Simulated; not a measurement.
# Cl, BLYP: a self-consistent calculation at fixed positions

Program: an electronic-structure code (development build), plane waves with its own PAW datasets. The system is an isolated atom, molecule or cluster in a periodic box.

## Input

Lengths are in Å, energies in eV and positions fractional. Keys for the starting density, mixing and convergence are left out.

```yaml
crystal:
  lattice:
    - [11.163463, 0.0, 0.0]
    - [0.0, 8.669146, 0.0]
    - [0.0, 0.0, 9.677963]
  atoms:
    - { symbol: Cl, position: [0.630028, 0.049846, 0.689283] }
kpoints:
  mp_grid: { grid: [1, 1, 1], shift: [0.0, 0.0, 0.0] }
magnetization:
  spin_polarized: false
scf:
  occupations: { method: fermi_dirac }
  lower_state_search: "off"
hamiltonian:
  pseudopotentials: { kind: paw }
  xc: blyp
basis:
  ecutwfc: 420
```

## Result

- Free energy: -1083.2894 eV per cell, -1083.2894 eV per atom (its zero depends on the PAW datasets)
- Energy extrapolated to zero smearing: -1083.1542 eV per cell
- Valence electrons: 7
- k-points at the start of the run: 1
- Spin: not polarised

Electrons near each atom are the smooth valence density's integral over a sphere (radii in Å: Cl 1.28). The spheres may overlap, only waves up to 11 Å⁻¹ are summed, and the values aren't ionic charges.

| Atom | Electrons |
|---|---|
| Cl 1 | 5.80 |

Long-wave Fourier components of the smooth valence density, as its integral over the cell times exp(-iG·r), in electrons:

| h k l | d, Å | Re | Im |
|---|---|---|---|
| 1 0 0 | 11.164 | -4.53 | 4.83 |
| 0 0 1 | 9.678 | -2.42 | 6.04 |
| 0 1 0 | 8.669 | 6.08 | -1.97 |
| 1 0 1 | 7.313 | -2.60 | -5.59 |
| 1 0 -1 | 7.313 | 5.74 | 2.24 |
| 1 1 0 | 6.847 | -2.58 | 5.47 |
| 1 -1 0 | 6.847 | -5.30 | 2.92 |
| 0 1 1 | 6.457 | -0.41 | 5.93 |
| 0 1 -1 | 6.457 | -3.81 | -4.57 |
| 1 1 1 | 5.590 | -3.84 | -4.13 |
| 1 1 -1 | 5.590 | 5.63 | 0.33 |
| 1 -1 1 | 5.590 | -0.69 | -5.59 |
| 1 -1 -1 | 5.590 | 4.36 | 3.57 |
| 2 0 0 | 5.582 | -0.36 | -5.62 |

This state isn't known to be the ground state.
